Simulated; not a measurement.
# Br12Ni4, a composed functional: a self-consistent calculation at fixed positions

Program: an electronic-structure code (development build), plane waves with its own PAW datasets. The cell is a known structure type with other elements put in, then strained and with its atoms displaced. It was generated, and needn't be a real material.

## Input

Lengths are in Å, energies in eV and positions fractional. Keys for the starting density, mixing and convergence are left out.

```yaml
crystal:
  lattice:
    - [-3.479428, 4.819477, 0.137432]
    - [3.13779, 0.049638, 10.854576]
    - [3.462681, 4.807612, -0.085065]
  atoms:
    - { symbol: Br, position: [0.271946, 0.071379, 0.450095] }
    - { symbol: Br, position: [0.79334, 0.070807, 0.987131] }
    - { symbol: Br, position: [0.979298, 0.422569, 0.787032] }
    - { symbol: Br, position: [0.450412, 0.426918, 0.278818] }
    - { symbol: Br, position: [0.720814, 0.927429, 0.556698] }
    - { symbol: Br, position: [0.203612, 0.927161, 0.029251] }
    - { symbol: Br, position: [0.008771, 0.571414, 0.203722] }
    - { symbol: Br, position: [0.553417, 0.573597, 0.72948] }
    - { symbol: Ni, position: [0.033947, 0.080397, 0.21528] }
    - { symbol: Ni, position: [0.207544, 0.415678, 0.046358] }
    - { symbol: Ni, position: [0.951347, 0.912981, 0.809316] }
    - { symbol: Ni, position: [0.783368, 0.584942, 0.963177] }
    - { symbol: Br, position: [0.336151, 0.252688, 0.909143] }
    - { symbol: Br, position: [0.908797, 0.25197, 0.345461] }
    - { symbol: Br, position: [0.655583, 0.751112, 0.091861] }
    - { symbol: Br, position: [0.099031, 0.753783, 0.655648] }
kpoints:
  mp_grid: { grid: [3, 2, 3], shift: [0.5, 0.5, 0.0] }
magnetization:
  spin_polarized: false
scf:
  occupations: { method: fermi_dirac }
  lower_state_search: "off"
hamiltonian:
  pseudopotentials: { kind: paw }
  xc: { exchange: rpw86, correlation: pbe }
basis:
  ecutwfc: 420
```

## Result

- Free energy: -57283.4505 eV per cell, -3580.2157 eV per atom (its zero depends on the PAW datasets)
- Energy extrapolated to zero smearing: -57283.1933 eV per cell
- Valence electrons: 156
- k-points at the start of the run: 9
- Spin: not polarised

Electrons near each atom are the smooth valence density's integral over a sphere (radii in Å: Br 1.40, Ni 1.38). The spheres may overlap, only waves up to 11 Å⁻¹ are summed, and the values aren't ionic charges.

| Atom | Electrons |
|---|---|
| Br 1 | 6.10 |
| Br 2 | 6.16 |
| Br 3 | 6.08 |
| Br 4 | 6.10 |
| Br 5 | 6.09 |
| Br 6 | 6.15 |
| Br 7 | 6.15 |
| Br 8 | 6.13 |
| Ni 9 | 17.99 |
| Ni 10 | 17.96 |
| Ni 11 | 17.99 |
| Ni 12 | 18.00 |
| Br 13 | 6.14 |
| Br 14 | 6.12 |
| Br 15 | 6.17 |
| Br 16 | 6.11 |

Long-wave Fourier components of the smooth valence density, as its integral over the cell times exp(-iG·r), in electrons:

| h k l | d, Å | Re | Im |
|---|---|---|---|
| 0 1 0 | 10.949 | 0.25 | 0.60 |
| 1 0 0 | 5.532 | 44.0 | 1.81 |
| 0 0 1 | 5.500 | 45.4 | -1.87 |
| 0 2 0 | 5.474 | 36.4 | 1.61 |
| 0 1 1 | 5.384 | -43.2 | 1.42 |
| 1 -1 0 | 5.383 | 45.6 | 1.20 |
| 1 0 1 | 4.813 | 0.24 | 0.10 |
| 1 1 0 | 4.587 | -2.64 | -0.03 |
| 0 1 -1 | 4.551 | 3.73 | 2.05 |
| 1 1 1 | 4.423 | -32.1 | 0.36 |
| 1 -1 1 | 4.390 | 34.8 | -0.65 |
| 0 2 1 | 4.359 | -2.84 | -0.68 |
| 1 -2 0 | 4.342 | -4.29 | -0.31 |
| 0 3 0 | 3.650 | 1.05 | -0.03 |

This state isn't known to be the ground state.
